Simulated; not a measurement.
# Pd2InSc, PBE: a self-consistent calculation at fixed positions

Program: an electronic-structure code (development build), plane waves with its own PAW datasets. The cell is a known structure type with other elements put in, then strained and with its atoms displaced. It was generated, and needn't be a real material.

## Input

Lengths are in Å, energies in eV and positions fractional. Keys for the starting density, mixing and convergence are left out.

```yaml
crystal:
  lattice:
    - [0.002726, 3.29378, 3.303119]
    - [3.269226, 0.0054, 3.300445]
    - [3.277493, 3.299373, -0.002867]
  atoms:
    - { symbol: Pd, position: [0.201855, 0.214046, 0.308696] }
    - { symbol: Pd, position: [0.736434, 0.770936, 0.758458] }
    - { symbol: In, position: [0.026213, 0.970459, 0.944209] }
    - { symbol: Sc, position: [0.463936, 0.480672, 0.550822] }
kpoints:
  mp_grid: { grid: [5, 5, 5], shift: [0.5, 0.5, 0.5] }
magnetization:
  spin_polarized: false
scf:
  occupations: { method: fermi_dirac }
  lower_state_search: "off"
hamiltonian:
  pseudopotentials: { kind: paw }
  xc: pbe
basis:
  ecutwfc: 420
```

## Result

- Free energy: -21681.8199 eV per cell, -5420.4550 eV per atom (its zero depends on the PAW datasets)
- Energy extrapolated to zero smearing: -21681.7885 eV per cell
- Valence electrons: 60
- k-points at the start of the run: 63
- Spin: not polarised

Electrons near each atom are the smooth valence density's integral over a sphere (radii in Å: Pd 1.40, In 1.40, Sc 1.40). The spheres may overlap, only waves up to 11 Å⁻¹ are summed, and the values aren't ionic charges.

| Atom | Electrons |
|---|---|
| Pd 1 | 17.41 |
| Pd 2 | 17.38 |
| In 3 | 11.74 |
| Sc 4 | 9.60 |

Long-wave Fourier components of the smooth valence density, as its integral over the cell times exp(-iG·r), in electrons:

| h k l | d, Å | Re | Im |
|---|---|---|---|
| 0 0 1 | 3.805 | -2.85 | 6.37 |
| 1 1 1 | 3.801 | -2.62 | 2.96 |
| 1 0 0 | 3.796 | 4.51 | -2.60 |
| 0 1 0 | 3.792 | 6.29 | 0.99 |
| 1 1 0 | 3.303 | -8.74 | -3.25 |
| 1 0 1 | 3.294 | -10.2 | 1.32 |
| 0 1 1 | 3.272 | -11.0 | 6.92 |
| 0 1 -1 | 2.333 | 26.7 | 5.53 |
| 2 1 1 | 2.332 | 27.6 | 6.34 |
| 1 0 -1 | 2.327 | 25.2 | 6.59 |
| 1 1 2 | 2.325 | 26.8 | -0.89 |
| 1 2 1 | 2.323 | 26.9 | 5.09 |
| 1 -1 0 | 2.317 | 28.0 | 1.16 |
| 1 1 -1 | 1.991 | 6.98 | -1.26 |

This state isn't known to be the ground state.
